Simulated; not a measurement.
# PtTl2Br6, a composed functional: a self-consistent calculation at fixed positions

Program: an electronic-structure code (development build), plane waves with its own PAW datasets. The cell is a known structure type with other elements put in, at an estimated volume. It was generated, and needn't be a real material.

## Input

Lengths are in Å, energies in eV and positions fractional. Keys for the starting density, mixing and convergence are left out.

```yaml
crystal:
  lattice:
    - [0.0, 5.028421, 5.028421]
    - [5.028421, 0.0, 5.028421]
    - [5.028421, 5.028421, 0.0]
  atoms:
    - { symbol: Pt, position: [0.0, 0.0, 0.0] }
    - { symbol: Tl, position: [0.25, 0.25, 0.25] }
    - { symbol: Tl, position: [0.75, 0.75, 0.75] }
    - { symbol: Br, position: [0.765, 0.235, 0.235] }
    - { symbol: Br, position: [0.235, 0.765, 0.235] }
    - { symbol: Br, position: [0.235, 0.765, 0.765] }
    - { symbol: Br, position: [0.765, 0.235, 0.765] }
    - { symbol: Br, position: [0.235, 0.235, 0.765] }
    - { symbol: Br, position: [0.765, 0.765, 0.235] }
kpoints:
  mp_grid: { grid: [3, 3, 3], shift: [0.0, 0.0, 0.0] }
magnetization:
  spin_polarized: false
scf:
  occupations: { method: fermi_dirac, width: 0.0541 }
  lower_state_search: "off"
hamiltonian:
  pseudopotentials: { kind: paw }
  xc: { exchange: pbe, correlation: lyp }
basis:
  ecutwfc: 420
```

## Result

- Free energy: -52069.6556 eV per cell, -5785.5173 eV per atom (its zero depends on the PAW datasets)
- Energy extrapolated to zero smearing: -52069.6556 eV per cell
- Valence electrons: 86
- k-points at the start of the run: 4
- Spin: not polarised

Electrons near each atom are the smooth valence density's integral over a sphere (radii in Å: Pt 1.40, Tl 1.40, Br 1.40). The spheres may overlap, only waves up to 11 Å⁻¹ are summed, and the values aren't ionic charges.

| Atom | Electrons |
|---|---|
| Pt 1 | 17.48 |
| Tl 2 | 11.11 |
| Tl 3 | 11.11 |
| Br 4 | 6.19 |
| Br 5 | 6.19 |
| Br 6 | 6.19 |
| Br 7 | 6.19 |
| Br 8 | 6.19 |
| Br 9 | 6.19 |

Long-wave Fourier components of the smooth valence density, as its integral over the cell times exp(-iG·r), in electrons:

| h k l | d, Å | Re | Im |
|---|---|---|---|
| 0 0 1 | 5.806 | 18.5 | 0.00 |
| 0 1 0 | 5.806 | 18.5 | 0.00 |
| 1 0 0 | 5.806 | 18.5 | 0.00 |
| 1 1 1 | 5.806 | 18.5 | 0.00 |
| 0 1 1 | 5.028 | 4.94 | 0.00 |
| 1 0 1 | 5.028 | 4.94 | 0.00 |
| 1 1 0 | 5.028 | 4.94 | 0.00 |
| 0 1 -1 | 3.556 | 21.0 | 0.00 |
| 1 0 -1 | 3.556 | 21.0 | 0.00 |
| 1 1 2 | 3.556 | 21.0 | 0.00 |
| 1 2 1 | 3.556 | 21.0 | 0.00 |
| 1 -1 0 | 3.556 | 21.0 | 0.00 |
| 2 1 1 | 3.556 | 21.0 | 0.00 |
| 0 1 2 | 3.032 | 10.4 | 0.00 |

This state isn't known to be the ground state.
